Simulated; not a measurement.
# Ge2, r2SCAN: a self-consistent calculation at fixed positions

Program: an electronic-structure code (development build), plane waves with its own PAW datasets. The system is an isolated atom, molecule or cluster in a periodic box.

## Input

Lengths are in Å, energies in eV and positions fractional. Keys for the starting density, mixing and convergence are left out.

```yaml
crystal:
  lattice:
    - [10.613931, 0.0, 0.0]
    - [0.0, 10.525394, 0.0]
    - [0.0, 0.0, 10.65183]
  atoms:
    - { symbol: Ge, position: [0.088926, 0.047946, 0.544176] }
    - { symbol: Ge, position: [0.240875, 0.948174, 0.668319] }
kpoints:
  mp_grid: { grid: [1, 1, 1], shift: [0.0, 0.0, 0.0] }
magnetization:
  spin_polarized: false
scf:
  occupations: { method: gaussian, width: 0.0374 }
  lower_state_search: "off"
hamiltonian:
  pseudopotentials: { kind: paw }
  xc: r2scan
basis:
  ecutwfc: 500
```

## Result

- Free energy: -8600.2773 eV per cell, -4300.1386 eV per atom (its zero depends on the PAW datasets)
- Energy extrapolated to zero smearing: -8600.2510 eV per cell
- Valence electrons: 28
- k-points at the start of the run: 1
- Spin: not polarised

Electrons near each atom are the smooth valence density's integral over a sphere (radii in Å: Ge 1.40). The spheres may overlap, only waves up to 11 Å⁻¹ are summed, and the values aren't ionic charges.

| Atom | Electrons |
|---|---|
| Ge 1 | 12.60 |
| Ge 2 | 12.60 |

Long-wave Fourier components of the smooth valence density, as its integral over the cell times exp(-iG·r), in electrons:

| h k l | d, Å | Re | Im |
|---|---|---|---|
| 0 0 1 | 10.652 | -19.5 | 15.4 |
| 1 0 0 | 10.614 | 12.2 | -20.5 |
| 0 1 0 | 10.525 | 25.6 | 0.31 |
| 1 0 1 | 7.519 | 2.21 | 16.5 |
| 1 0 -1 | 7.519 | -24.1 | 9.32 |
| 0 1 1 | 7.487 | -20.5 | 15.8 |
| 0 1 -1 | 7.487 | -15.3 | -12.4 |
| 1 1 0 | 7.474 | 13.3 | -21.9 |
| 1 -1 0 | 7.474 | 9.06 | -15.7 |
| 1 1 1 | 6.118 | 2.56 | 21.1 |
| 1 1 -1 | 6.118 | -22.9 | 8.52 |
| 1 -1 1 | 6.118 | 1.36 | 9.34 |
| 1 -1 -1 | 6.118 | -21.4 | 8.56 |
| 0 0 2 | 5.326 | 4.01 | -16.7 |

This state isn't known to be the ground state.
